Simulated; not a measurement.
# LuO4Bi2Cl, PBE: a self-consistent calculation at fixed positions

Program: an electronic-structure code (development build), plane waves with its own PAW datasets. The cell is a known structure type with other elements put in, then strained and with its atoms displaced. It was generated, and needn't be a real material.

## Input

Lengths are in Å, energies in eV and positions fractional. Keys for the starting density, mixing and convergence are left out.

```yaml
crystal:
  lattice:
    - [3.920785, 0.004627, -0.081348]
    - [0.004627, 3.867726, 0.007173]
    - [-0.18799, 0.016575, 9.283263]
  atoms:
    - { symbol: Lu, position: [0.969023, 0.991783, 0.010275] }
    - { symbol: O, position: [0.571931, 0.059128, 0.865089] }
    - { symbol: O, position: [0.949678, 0.504549, 0.83236] }
    - { symbol: O, position: [0.530481, 0.93476, 0.133241] }
    - { symbol: O, position: [0.955981, 0.465582, 0.171473] }
    - { symbol: Bi, position: [0.491268, 0.516982, 0.744944] }
    - { symbol: Bi, position: [0.500175, 0.527257, 0.253348] }
    - { symbol: Cl, position: [0.95995, 0.037239, 0.49756] }
kpoints:
  mp_grid: { grid: [5, 5, 2], shift: [0.5, 0.5, 0.5] }
magnetization:
  spin_polarized: false
scf:
  occupations: { method: fermi_dirac }
  lower_state_search: "off"
hamiltonian:
  pseudopotentials: { kind: paw }
  xc: pbe
basis:
  ecutwfc: 420
```

## Result

- Free energy: -42877.6935 eV per cell, -5359.7117 eV per atom (its zero depends on the PAW datasets)
- Energy extrapolated to zero smearing: -42877.6935 eV per cell
- Valence electrons: 86
- k-points at the start of the run: 25
- Spin: not polarised

Electrons near each atom are the smooth valence density's integral over a sphere (radii in Å: Lu 1.40, O 0.95, Bi 1.40, Cl 1.28). The spheres may overlap, only waves up to 11 Å⁻¹ are summed, and the values aren't ionic charges.

| Atom | Electrons |
|---|---|
| Lu 1 | 23.08 |
| O 2 | 5.76 |
| O 3 | 5.77 |
| O 4 | 5.83 |
| O 5 | 5.78 |
| Bi 6 | 12.96 |
| Bi 7 | 13.11 |
| Cl 8 | 6.16 |

Long-wave Fourier components of the smooth valence density, as its integral over the cell times exp(-iG·r), in electrons:

| h k l | d, Å | Re | Im |
|---|---|---|---|
| 0 0 1 | 9.277 | 29.7 | -1.63 |
| 0 0 2 | 4.639 | -2.85 | -2.57 |
| 1 0 0 | 3.918 | 4.38 | 10.6 |
| 0 1 0 | 3.868 | 4.11 | 1.82 |
| 1 0 -1 | 3.664 | 13.5 | 7.22 |
| 0 1 1 | 3.575 | 18.8 | 0.33 |
| 0 1 -1 | 3.565 | 14.1 | 2.92 |
| 1 0 1 | 3.558 | 12.8 | 5.04 |
| 0 0 3 | 3.092 | -1.94 | -3.33 |
| 1 0 -2 | 3.056 | 33.6 | 4.47 |
| 0 1 2 | 2.976 | 42.3 | -3.66 |
| 0 1 -2 | 2.965 | 36.7 | 0.52 |
| 1 0 2 | 2.935 | 30.6 | 1.45 |
| 1 1 0 | 2.756 | 18.1 | 1.51 |

This state isn't known to be the ground state.
